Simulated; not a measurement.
# NbF6Cs2, a composed functional: a self-consistent calculation at fixed positions

Program: an electronic-structure code (development build), plane waves with its own PAW datasets. The cell is a known structure type with other elements put in, then strained and with its atoms displaced. It was generated, and needn't be a real material.

## Input

Lengths are in Å, energies in eV and positions fractional. Keys for the starting density, mixing and convergence are left out.

```yaml
crystal:
  lattice:
    - [3.030135, 5.339607, -0.104722]
    - [-3.379211, 5.541146, -0.096665]
    - [-0.006297, -0.090876, 4.91657]
  atoms:
    - { symbol: Nb, position: [0.990219, 0.991048, 0.965904] }
    - { symbol: F, position: [0.141061, 0.699548, 0.169814] }
    - { symbol: F, position: [0.153273, 0.164644, 0.191687] }
    - { symbol: F, position: [0.660379, 0.21813, 0.188565] }
    - { symbol: F, position: [0.821105, 0.310367, 0.767444] }
    - { symbol: F, position: [0.297531, 0.862082, 0.784294] }
    - { symbol: F, position: [0.883012, 0.823735, 0.77161] }
    - { symbol: Cs, position: [0.319032, 0.324728, 0.673081] }
    - { symbol: Cs, position: [0.685854, 0.645089, 0.318704] }
kpoints:
  mp_grid: { grid: [4, 3, 4], shift: [0.0, 0.0, 0.0] }
magnetization:
  spin_polarized: false
scf:
  occupations: { method: gaussian, width: 0.0359 }
  lower_state_search: "off"
hamiltonian:
  pseudopotentials: { kind: paw }
  xc:
    exchange: { pbe: { weight: 1.0, kappa: 1.264, mu: 0.2199 } }
    correlation: lda
basis:
  ecutwfc: 420
```

## Result

- Free energy: -21011.3770 eV per cell, -2334.5974 eV per atom (its zero depends on the PAW datasets)
- Energy extrapolated to zero smearing: -21011.3712 eV per cell
- Valence electrons: 73
- k-points at the start of the run: 26
- Spin: not polarised

Electrons near each atom are the smooth valence density's integral over a sphere (radii in Å: Nb 1.40, F 0.96, Cs 1.40). The spheres may overlap, only waves up to 11 Å⁻¹ are summed, and the values aren't ionic charges.

| Atom | Electrons |
|---|---|
| Nb 1 | 12.15 |
| F 2 | 6.77 |
| F 3 | 6.73 |
| F 4 | 6.72 |
| F 5 | 6.74 |
| F 6 | 6.79 |
| F 7 | 6.86 |
| Cs 8 | 6.74 |
| Cs 9 | 6.73 |

Long-wave Fourier components of the smooth valence density, as its integral over the cell times exp(-iG·r), in electrons:

| h k l | d, Å | Re | Im |
|---|---|---|---|
| 0 1 0 | 5.673 | 10.8 | -1.35 |
| 1 1 0 | 5.429 | 15.1 | 0.60 |
| 1 0 0 | 5.366 | 15.1 | -0.23 |
| 0 0 1 | 4.914 | 15.1 | 3.20 |
| 0 1 -1 | 3.743 | 14.6 | -3.67 |
| 1 1 -1 | 3.713 | 12.8 | -0.15 |
| 0 1 1 | 3.686 | 8.09 | 4.75 |
| 1 0 -1 | 3.664 | 12.5 | -4.90 |
| 1 0 1 | 3.585 | 10.3 | 1.69 |
| 1 1 1 | 3.578 | 13.4 | 4.49 |
| 1 2 0 | 3.240 | 2.19 | -1.79 |
| 1 -1 0 | 3.200 | 3.18 | -8.33 |
| 2 1 0 | 3.068 | 2.85 | 5.76 |
| 0 2 0 | 2.837 | -15.8 | 3.55 |

This state isn't known to be the ground state.
